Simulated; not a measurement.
# SnPtZr, r2SCAN: a self-consistent calculation at fixed positions

Program: an electronic-structure code (development build), plane waves with its own PAW datasets. The cell is a known structure type with other elements put in, at an estimated volume. It was generated, and needn't be a real material.

## Input

Lengths are in Å, energies in eV and positions fractional. Keys for the starting density, mixing and convergence are left out.

```yaml
crystal:
  lattice:
    - [0.0, 3.196561, 3.196561]
    - [3.196561, 0.0, 3.196561]
    - [3.196561, 3.196561, 0.0]
  atoms:
    - { symbol: Sn, position: [0.0, 0.0, 0.0] }
    - { symbol: Pt, position: [0.25, 0.25, 0.25] }
    - { symbol: Zr, position: [0.5, 0.5, 0.5] }
kpoints:
  mp_grid: { grid: [5, 5, 5], shift: [0.0, 0.0, 0.0] }
magnetization:
  spin_polarized: false
scf:
  occupations: { method: fermi_dirac, width: 0.0885 }
  lower_state_search: "off"
hamiltonian:
  pseudopotentials: { kind: paw }
  xc: r2scan
basis:
  ecutwfc: 500
```

## Result

- Free energy: -22773.9170 eV per cell, -7591.3057 eV per atom (its zero depends on the PAW datasets)
- Energy extrapolated to zero smearing: -22773.9169 eV per cell
- Valence electrons: 44
- k-points at the start of the run: 10
- Spin: not polarised

Electrons near each atom are the smooth valence density's integral over a sphere (radii in Å: Sn 1.40, Pt 1.40, Zr 1.40). The spheres may overlap, only waves up to 11 Å⁻¹ are summed, and the values aren't ionic charges.

| Atom | Electrons |
|---|---|
| Sn 1 | 12.42 |
| Pt 2 | 17.27 |
| Zr 3 | 9.98 |

Long-wave Fourier components of the smooth valence density, as its integral over the cell times exp(-iG·r), in electrons:

| h k l | d, Å | Re | Im |
|---|---|---|---|
| 0 0 1 | 3.691 | 2.33 | -12.9 |
| 0 1 0 | 3.691 | 2.33 | -12.9 |
| 1 0 0 | 3.691 | 2.33 | -12.9 |
| 1 1 1 | 3.691 | 2.33 | 12.9 |
| 0 1 1 | 3.197 | 3.38 | 0.00 |
| 1 0 1 | 3.197 | 3.38 | 0.00 |
| 1 1 0 | 3.197 | 3.38 | 0.00 |
| 0 1 -1 | 2.260 | 17.7 | 0.00 |
| 1 0 -1 | 2.260 | 17.7 | 0.00 |
| 1 2 1 | 2.260 | 17.7 | 0.00 |
| 1 -1 0 | 2.260 | 17.7 | 0.00 |
| 2 1 1 | 2.260 | 17.7 | 0.00 |
| 1 1 2 | 2.260 | 17.7 | 0.00 |
| 0 2 1 | 1.928 | 2.03 | 5.79 |

This state isn't known to be the ground state.
